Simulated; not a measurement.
# H2Ba2S8B2Hg2Cu4I8, PBE: a self-consistent calculation at fixed positions

Program: an electronic-structure code (development build), plane waves with its own PAW datasets. The cell is a stack of two films. It was generated, and needn't be a real material.

## Input

Lengths are in Å, energies in eV and positions fractional. Keys for the starting density, mixing and convergence are left out.

```yaml
crystal:
  lattice:
    - [6.011173, 0.043686, 0.01073]
    - [-0.047988, -6.54145, 0.05916]
    - [0.034532, -0.17333, 18.290034]
  atoms:
    - { symbol: H, position: [0.531334, 0.847873, 0.337111] }
    - { symbol: H, position: [0.005819, 0.168659, 0.041806] }
    - { symbol: Ba, position: [0.027102, 0.228751, 0.236842] }
    - { symbol: Ba, position: [0.513368, 0.792389, 0.138691] }
    - { symbol: S, position: [0.527052, 0.126923, 0.245243] }
    - { symbol: S, position: [0.038169, 0.908046, 0.113689] }
    - { symbol: S, position: [0.990172, 0.934508, 0.352688] }
    - { symbol: S, position: [0.523769, 0.11448, 0.032381] }
    - { symbol: S, position: [0.768291, 0.655759, 0.263301] }
    - { symbol: S, position: [0.280357, 0.45473, 0.104601] }
    - { symbol: S, position: [0.783821, 0.41249, 0.110814] }
    - { symbol: S, position: [0.262125, 0.673196, 0.275819] }
    - { symbol: B, position: [0.992494, 0.761168, 0.306214] }
    - { symbol: B, position: [0.534805, 0.325422, 0.077231] }
    - { symbol: Hg, position: [0.91027, 0.59237, 0.647152] }
    - { symbol: Hg, position: [0.947454, 0.604384, 0.93546] }
    - { symbol: Cu, position: [0.435014, 0.103503, 0.649536] }
    - { symbol: Cu, position: [0.422165, 0.092635, 0.936682] }
    - { symbol: Cu, position: [0.428604, 0.59322, 0.507173] }
    - { symbol: Cu, position: [0.450179, 0.602817, 0.784109] }
    - { symbol: I, position: [0.170366, 0.86154, 0.422144] }
    - { symbol: I, position: [0.172304, 0.876606, 0.722292] }
    - { symbol: I, position: [0.660931, 0.389195, 0.42139] }
    - { symbol: I, position: [0.653029, 0.341046, 0.735428] }
    - { symbol: I, position: [0.205735, 0.368562, 0.576833] }
    - { symbol: I, position: [0.220764, 0.341737, 0.861896] }
    - { symbol: I, position: [0.59869, 0.827029, 0.571531] }
    - { symbol: I, position: [0.668376, 0.876741, 0.861567] }
kpoints:
  mp_grid: { grid: [3, 3, 1], shift: [0.0, 0.0, 0.5] }
magnetization:
  spin_polarized: false
scf:
  occupations: { method: fermi_dirac }
  lower_state_search: "off"
hamiltonian:
  pseudopotentials: { kind: paw }
  xc: pbe
basis:
  ecutwfc: 420
```

## Result

- Free energy: -133678.2125 eV per cell, -4774.2219 eV per atom (its zero depends on the PAW datasets)
- Energy extrapolated to zero smearing: -133678.0081 eV per cell
- Valence electrons: 328
- k-points at the start of the run: 5
- Spin: not polarised

Electrons near each atom are the smooth valence density's integral over a sphere (radii in Å: H 0.66, Ba 1.40, S 1.32, B 1.15, Hg 1.40, Cu 1.40, I 1.40). The spheres may overlap, only waves up to 11 Å⁻¹ are summed, and the values aren't ionic charges.

| Atom | Electrons |
|---|---|
| H 1 | 0.42 |
| H 2 | 0.42 |
| Ba 3 | 7.43 |
| Ba 4 | 7.55 |
| S 5 | 5.13 |
| S 6 | 5.07 |
| S 7 | 7.48 |
| S 8 | 6.25 |
| S 9 | 5.52 |
| S 10 | 5.46 |
| S 11 | 5.53 |
| S 12 | 5.43 |
| B 13 | 4.41 |
| B 14 | 3.82 |
| Hg 15 | 18.65 |
| Hg 16 | 18.48 |
| Cu 17 | 18.59 |
| Cu 18 | 19.16 |
| Cu 19 | 19.07 |
| Cu 20 | 18.68 |
| I 21 | 16.05 |
| I 22 | 15.16 |
| I 23 | 15.11 |
| I 24 | 15.24 |
| I 25 | 15.26 |
| I 26 | 15.18 |
| I 27 | 15.33 |
| I 28 | 15.15 |

Long-wave Fourier components of the smooth valence density, as its integral over the cell times exp(-iG·r), in electrons:

| h k l | d, Å | Re | Im |
|---|---|---|---|
| 0 0 1 | 18.288 | -20.9 | 66.2 |
| 0 0 2 | 9.144 | -2.26 | 0.09 |
| 0 1 0 | 6.540 | -24.1 | 22.9 |
| 0 1 1 | 6.195 | 14.5 | -31.8 |
| 0 1 -1 | 6.122 | 17.8 | -4.48 |
| 0 0 3 | 6.096 | -3.94 | 18.6 |
| 1 0 0 | 6.011 | -47.6 | -20.9 |
| 1 0 1 | 5.717 | 18.5 | -21.0 |
| 1 0 -1 | 5.704 | -1.20 | 37.1 |
| 0 1 2 | 5.367 | -12.7 | 3.13 |
| 0 1 -2 | 5.273 | 1.47 | -2.77 |
| 1 0 2 | 5.032 | -9.05 | -0.92 |
| 1 0 -2 | 5.014 | -10.0 | -12.7 |
| 0 0 4 | 4.572 | -22.5 | 24.0 |

This state isn't known to be the ground state.
